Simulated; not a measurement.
# P2Fe2O6, PBE with on-site exact exchange: a self-consistent calculation at fixed positions

Program: an electronic-structure code (development build), plane waves with its own PAW datasets. The cell is a known structure type with other elements put in, at an estimated volume. It was generated, and needn't be a real material.

## Input

Lengths are in Å, energies in eV and positions fractional. Keys for the starting density, mixing and convergence are left out.

```yaml
crystal:
  lattice:
    - [2.61141229, 4.52309736, 0.0]
    - [-2.61141229, 4.52309736, 0.0]
    - [0.0, -3.01539554, 4.33505201]
  symmetry: { detect: false, time_reversal: true }
  atoms:
    - { symbol: P, position: [0.0, 0.0, 0.0] }
    - { symbol: P, position: [0.5, 0.5, 0.5] }
    - { symbol: Fe, position: [0.22182, 0.22182, 0.66546], spin: 4.0 }
    - { symbol: Fe, position: [0.72182, 0.72182, 0.16546], spin: 4.0 }
    - { symbol: O, position: [0.40214, 0.52234, 0.86092] }
    - { symbol: O, position: [0.93644, 0.40214, 0.86092] }
    - { symbol: O, position: [0.52234, 0.93644, 0.86092] }
    - { symbol: O, position: [0.43644, 0.02234, 0.36092] }
    - { symbol: O, position: [0.02234, 0.90214, 0.36092] }
    - { symbol: O, position: [0.90214, 0.43644, 0.36092] }
kpoints:
  mp_grid: { grid: [4, 4, 4], shift: [0.0, 0.0, 0.5] }
magnetization:
  spin_polarized: true
scf:
  occupations: { method: cold, width: 0.0258 }
  lower_state_search: standard
hamiltonian:
  pseudopotentials: { kind: paw }
  xc: pbe
  hubbard:
    projectors: all-electron-ortho-atomic
    sites: [{ species: Fe, l: d, exx: { coeff: 0.29 } }]
basis:
  ecutwfc: 420
```

## Result

- Free energy: -13851.2352 eV per cell, -1385.1235 eV per atom (its zero depends on the PAW datasets)
- Energy extrapolated to zero smearing: -13851.2352 eV per cell
- Valence electrons: 78
- k-points at the start of the run: 32
- Spin: collinear
- Total spin moment of the cell: about 0.0 μB

Electrons near each atom are the smooth valence density's integral over a sphere (radii in Å: P 1.39, Fe 1.40, O 0.95). The spheres may overlap, only waves up to 11 Å⁻¹ are summed, and the values aren't ionic charges. The spin moments are the program's own, from other spheres that don't overlap.

| Atom | Electrons | Spin moment, μB |
|---|---|---|
| P 1 | 4.00 | -0.01 |
| P 2 | 4.00 | 0.01 |
| Fe 3 | 16.94 | 3.77 |
| Fe 4 | 16.94 | -3.77 |
| O 5 | 5.73 | 0.03 |
| O 6 | 5.73 | 0.03 |
| O 7 | 5.73 | 0.03 |
| O 8 | 5.73 | -0.03 |
| O 9 | 5.73 | -0.03 |
| O 10 | 5.73 | -0.03 |

Long-wave Fourier components of the smooth valence density, as its integral over the cell times exp(-iG·r), in electrons:

| h k l | d, Å | Re | Im |
|---|---|---|---|
| 1 1 0 | 3.713 | -24.6 | -15.0 |
| 0 1 -1 | 3.713 | -24.6 | 15.0 |
| 1 0 -1 | 3.713 | -24.6 | 15.0 |
| 0 1 1 | 2.640 | 13.6 | 7.82 |
| 1 0 1 | 2.640 | 13.6 | 7.82 |
| 1 1 -2 | 2.640 | 13.6 | -7.82 |
| 1 -1 0 | 2.611 | 13.7 | 0.00 |
| 1 2 -1 | 2.611 | 13.7 | 0.00 |
| 2 1 -1 | 2.611 | 13.7 | 0.00 |
| 1 2 0 | 2.237 | -7.59 | 6.29 |
| 2 1 0 | 2.237 | 7.59 | -6.29 |
| 1 -1 1 | 2.237 | -7.59 | 6.29 |
| 1 -1 -1 | 2.237 | 7.59 | 6.29 |
| 1 2 -2 | 2.237 | 7.59 | 6.29 |

This state isn't known to be the ground state.
